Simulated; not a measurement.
# Gd2Mo2C3, r2SCAN: a self-consistent calculation at fixed positions

Program: an electronic-structure code (development build), plane waves with its own PAW datasets. The cell is a slab in vacuum. It was generated, and needn't be a real material.

## Input

Lengths are in Å, energies in eV and positions fractional. Keys for the starting density, mixing and convergence are left out.

```yaml
crystal:
  lattice:
    - [6.173534, 0.0, 0.0]
    - [2.164135, 5.320237, 0.0]
    - [0.0, 0.0, 11.037019]
  atoms:
    - { symbol: Gd, position: [0.742455, 0.829213, 0.070013] }
    - { symbol: Gd, position: [0.130011, 0.24043, 0.108926] }
    - { symbol: Mo, position: [0.157863, 0.727026, 0.277499] }
    - { symbol: Mo, position: [0.573836, 0.366824, 0.182889] }
    - { symbol: C, position: [0.487736, 0.268745, 0.022932] }
    - { symbol: C, position: [0.39495, 0.77143, 0.157029] }
    - { symbol: C, position: [0.860076, 0.073723, 0.226789] }
kpoints:
  mp_grid: { grid: [3, 4, 1], shift: [0.5, 0.5, 0.0] }
magnetization:
  spin_polarized: false
scf:
  occupations: { method: fermi_dirac }
  lower_state_search: standard
hamiltonian:
  pseudopotentials: { kind: paw }
  xc: r2scan
basis:
  ecutwfc: 500
```

## Result

- Free energy: -29358.4358 eV per cell, -4194.0623 eV per atom (its zero depends on the PAW datasets)
- Energy extrapolated to zero smearing: -29358.2769 eV per cell
- Valence electrons: 76
- k-points at the start of the run: 6
- Spin: not polarised

Electrons near each atom are the smooth valence density's integral over a sphere (radii in Å: Gd 1.40, Mo 1.40, C 1.06). The spheres may overlap, only waves up to 11 Å⁻¹ are summed, and the values aren't ionic charges.

| Atom | Electrons |
|---|---|
| Gd 1 | 15.91 |
| Gd 2 | 15.85 |
| Mo 3 | 12.53 |
| Mo 4 | 12.93 |
| C 5 | 3.59 |
| C 6 | 3.64 |
| C 7 | 3.71 |

Long-wave Fourier components of the smooth valence density, as its integral over the cell times exp(-iG·r), in electrons:

| h k l | d, Å | Re | Im |
|---|---|---|---|
| 0 0 1 | 11.037 | 38.4 | -51.1 |
| 1 0 0 | 5.718 | 1.05 | -0.21 |
| 0 0 2 | 5.519 | -7.59 | -36.3 |
| 0 1 0 | 5.320 | 1.95 | -0.81 |
| 1 0 1 | 5.077 | -7.07 | 4.87 |
| 1 0 -1 | 5.077 | 1.37 | 9.69 |
| 1 1 0 | 4.930 | 0.78 | 8.96 |
| 0 1 1 | 4.793 | 4.65 | -5.15 |
| 0 1 -1 | 4.793 | 3.69 | -7.81 |
| 1 1 1 | 4.502 | -8.20 | -9.40 |
| 1 1 -1 | 4.502 | -20.0 | 9.83 |
| 1 0 2 | 3.971 | 3.54 | 11.7 |
| 1 0 -2 | 3.971 | -7.59 | 7.04 |
| 0 1 2 | 3.830 | -3.98 | -4.44 |

This state isn't known to be the ground state.
